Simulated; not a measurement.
# Mo4S8, r2SCAN: a self-consistent calculation at fixed positions

Program: an electronic-structure code (development build), plane waves with its own PAW datasets. The cell is strained, with displaced atoms. It was generated, and needn't be a real material.

## Input

Lengths are in Å, energies in eV and positions fractional. Keys for the starting density, mixing and convergence are left out.

```yaml
crystal:
  lattice:
    - [4.723372, 2.735832, 0.010601]
    - [-3.159932, 5.490747, 0.019607]
    - [-1.57644, 0.939075, 6.05272]
  atoms:
    - { symbol: Mo, position: [0.015967, 0.00565, 0.003702] }
    - { symbol: Mo, position: [0.968483, 0.534031, 0.999306] }
    - { symbol: Mo, position: [0.490513, 0.23021, 0.985547] }
    - { symbol: Mo, position: [0.48197, 0.739235, 0.99142] }
    - { symbol: S, position: [0.151923, 0.315473, 0.804482] }
    - { symbol: S, position: [0.125185, 0.790407, 0.754763] }
    - { symbol: S, position: [0.651547, 0.031612, 0.788678] }
    - { symbol: S, position: [0.629198, 0.56263, 0.736118] }
    - { symbol: S, position: [0.220866, 0.199767, 0.203539] }
    - { symbol: S, position: [0.245609, 0.683313, 0.274481] }
    - { symbol: S, position: [0.731478, 0.45029, 0.240863] }
    - { symbol: S, position: [0.715363, 0.951214, 0.25324] }
kpoints:
  mp_grid: { grid: [4, 3, 3], shift: [0.5, 0.0, 0.0] }
magnetization:
  spin_polarized: false
scf:
  occupations: { method: fermi_dirac }
  lower_state_search: "off"
hamiltonian:
  pseudopotentials: { kind: paw }
  xc: r2scan
basis:
  ecutwfc: 500
```

## Result

- Free energy: -27121.8494 eV per cell, -2260.1541 eV per atom (its zero depends on the PAW datasets)
- Energy extrapolated to zero smearing: -27121.8247 eV per cell
- Valence electrons: 104
- k-points at the start of the run: 18
- Spin: not polarised

Electrons near each atom are the smooth valence density's integral over a sphere (radii in Å: Mo 1.40, S 1.32). The spheres may overlap, only waves up to 11 Å⁻¹ are summed, and the values aren't ionic charges.

| Atom | Electrons |
|---|---|
| Mo 1 | 13.35 |
| Mo 2 | 13.43 |
| Mo 3 | 13.66 |
| Mo 4 | 13.20 |
| S 5 | 6.14 |
| S 6 | 5.75 |
| S 7 | 5.89 |
| S 8 | 5.56 |
| S 9 | 5.96 |
| S 10 | 5.46 |
| S 11 | 5.70 |
| S 12 | 5.49 |

Long-wave Fourier components of the smooth valence density, as its integral over the cell times exp(-iG·r), in electrons:

| h k l | d, Å | Re | Im |
|---|---|---|---|
| 0 1 0 | 6.119 | 0.07 | 3.10 |
| 0 0 1 | 6.050 | 50.5 | 1.33 |
| 1 0 0 | 5.401 | -0.69 | -0.87 |
| 0 1 1 | 4.997 | 1.08 | -1.65 |
| 1 0 -1 | 4.355 | 0.55 | -0.64 |
| 1 1 0 | 4.133 | -1.07 | -0.46 |
| 1 -1 0 | 3.971 | 0.33 | -2.57 |
| 1 -1 -1 | 3.838 | 0.30 | -3.96 |
| 0 1 -1 | 3.834 | 2.43 | -0.91 |
| 1 0 1 | 3.767 | 0.60 | -2.69 |
| 1 1 1 | 3.519 | -4.16 | -1.70 |
| 1 1 -1 | 3.315 | -1.12 | -0.62 |
| 0 2 1 | 3.069 | -1.31 | -7.96 |
| 0 2 0 | 3.060 | 0.19 | -7.02 |

This state isn't known to be the ground state.
